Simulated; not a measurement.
# Os2Si2La, LDA with spin-orbit coupling: a self-consistent calculation at fixed positions

Program: an electronic-structure code (development build), plane waves with its own PAW datasets. The cell is strained, with displaced atoms. It was generated, and needn't be a real material.

## Input

Lengths are in Å, energies in eV and positions fractional. Keys for the starting density, mixing and convergence are left out.

```yaml
crystal:
  lattice:
    - [0.054609, 4.145853, 0.019917]
    - [4.280054, 0.054609, 0.032956]
    - [2.127855, 2.076373, -5.015558]
  atoms:
    - { symbol: Os, position: [0.739632, 0.244151, 0.498046], spin: 2, spin_axis: [0.36495, 0.35612, -0.86023] }
    - { symbol: Os, position: [0.241717, 0.757733, 0.486171], spin: 2, spin_axis: [0.36495, 0.35612, -0.86023] }
    - { symbol: Si, position: [0.347617, 0.359802, 0.277408] }
    - { symbol: Si, position: [0.648854, 0.629324, 0.747769] }
    - { symbol: La, position: [0.018669, 0.993582, 0.007337] }
kpoints:
  mp_grid: { grid: [5, 5, 4], shift: [0.0, 0.0, 0.0] }
magnetization:
  noncollinear: true
  spin_orbit: true
scf:
  occupations: { method: fermi_dirac }
hamiltonian:
  pseudopotentials: { kind: paw_fr }
  xc: lda
basis:
  ecutwfc: 420
```

## Result

- Free energy: -29594.9460 eV per cell, -5918.9892 eV per atom (its zero depends on the PAW datasets)
- Energy extrapolated to zero smearing: -29594.8988 eV per cell
- Valence electrons: 51
- k-points at the start of the run: 100
- Spin: spinor wavefunctions, with every site's spin moment under 0.01 μB

Electrons near each atom are the smooth valence density's integral over a sphere (radii in Å: Os 1.40, Si 1.40, La 1.40). The spheres may overlap, only waves up to 11 Å⁻¹ are summed, and the values aren't ionic charges.

| Atom | Electrons |
|---|---|
| Os 1 | 15.09 |
| Os 2 | 15.11 |
| Si 3 | 4.15 |
| Si 4 | 3.83 |
| La 5 | 8.27 |

Long-wave Fourier components of the smooth valence density, as its integral over the cell times exp(-iG·r), in electrons:

| h k l | d, Å | Re | Im |
|---|---|---|---|
| 0 0 1 | 5.041 | -19.0 | -1.62 |
| 0 1 0 | 3.961 | 4.35 | 0.14 |
| 0 1 1 | 3.917 | 3.14 | 0.08 |
| 1 0 0 | 3.846 | 3.41 | -0.72 |
| 1 0 1 | 3.821 | 2.16 | -0.82 |
| 1 1 1 | 3.016 | -12.0 | -2.49 |
| 1 -1 0 | 2.939 | -11.9 | -1.83 |
| 0 1 -1 | 2.663 | 3.11 | 0.48 |
| 0 1 2 | 2.623 | 3.70 | -0.34 |
| 1 0 -1 | 2.622 | 4.94 | -0.11 |
| 1 1 0 | 2.608 | 18.1 | 0.59 |
| 1 0 2 | 2.599 | 4.96 | -0.60 |
| 1 1 2 | 2.568 | 17.9 | 1.82 |
| 1 -1 1 | 2.544 | 17.6 | 1.14 |

This state isn't known to be the ground state.
